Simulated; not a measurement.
# Ca2I4, PBE: a self-consistent calculation at fixed positions

Program: an electronic-structure code (development build), plane waves with its own PAW datasets. The cell is a slab in vacuum. It was generated, and needn't be a real material.

## Input

Lengths are in Å, energies in eV and positions fractional. Keys for the starting density, mixing and convergence are left out.

```yaml
crystal:
  lattice:
    - [6.961447, 0.0, 0.0]
    - [0.116383, -4.52594, 0.0]
    - [0.0, 0.0, 19.167925]
  atoms:
    - { symbol: Ca, position: [0.984071, 0.408129, 0.16661] }
    - { symbol: Ca, position: [0.97638, 0.840463, 0.360798] }
    - { symbol: I, position: [0.250395, 0.436885, 0.040225] }
    - { symbol: I, position: [0.241383, 0.909239, 0.225357] }
    - { symbol: I, position: [0.747849, 0.917224, 0.097076] }
    - { symbol: I, position: [0.723412, 0.396438, 0.302766] }
kpoints:
  mp_grid: { grid: [3, 4, 1], shift: [0.5, 0.5, 0.0] }
magnetization:
  spin_polarized: false
scf:
  occupations: { method: fermi_dirac }
  lower_state_search: "off"
hamiltonian:
  pseudopotentials: { kind: paw }
  xc: pbe
basis:
  ecutwfc: 420
```

## Result

- Free energy: -33691.4668 eV per cell, -5615.2445 eV per atom (its zero depends on the PAW datasets)
- Energy extrapolated to zero smearing: -33691.3809 eV per cell
- Valence electrons: 88
- k-points at the start of the run: 6
- Spin: not polarised

Electrons near each atom are the smooth valence density's integral over a sphere (radii in Å: Ca 1.40, I 1.40). The spheres may overlap, only waves up to 11 Å⁻¹ are summed, and the values aren't ionic charges.

| Atom | Electrons |
|---|---|
| Ca 1 | 8.42 |
| Ca 2 | 8.32 |
| I 3 | 15.02 |
| I 4 | 15.11 |
| I 5 | 15.09 |
| I 6 | 15.13 |

Long-wave Fourier components of the smooth valence density, as its integral over the cell times exp(-iG·r), in electrons:

| h k l | d, Å | Re | Im |
|---|---|---|---|
| 0 0 1 | 19.168 | 26.0 | -62.0 |
| 0 0 2 | 9.584 | -14.5 | -17.0 |
| 1 0 0 | 6.959 | 14.9 | 1.90 |
| 1 0 1 | 6.541 | 5.45 | -21.6 |
| 1 0 -1 | 6.541 | -6.00 | 2.12 |
| 0 0 3 | 6.389 | 11.8 | -7.26 |
| 1 0 2 | 5.631 | -11.4 | -6.52 |
| 1 0 -2 | 5.631 | 2.65 | -5.02 |
| 0 0 4 | 4.792 | 0.40 | -21.9 |
| 1 0 3 | 4.707 | 6.00 | 0.26 |
| 1 0 -3 | 4.707 | -12.3 | 7.96 |
| 0 1 0 | 4.526 | -2.34 | 2.65 |
| 0 1 1 | 4.405 | 0.49 | -3.89 |
| 0 1 -1 | 4.405 | -5.84 | 0.68 |

This state isn't known to be the ground state.
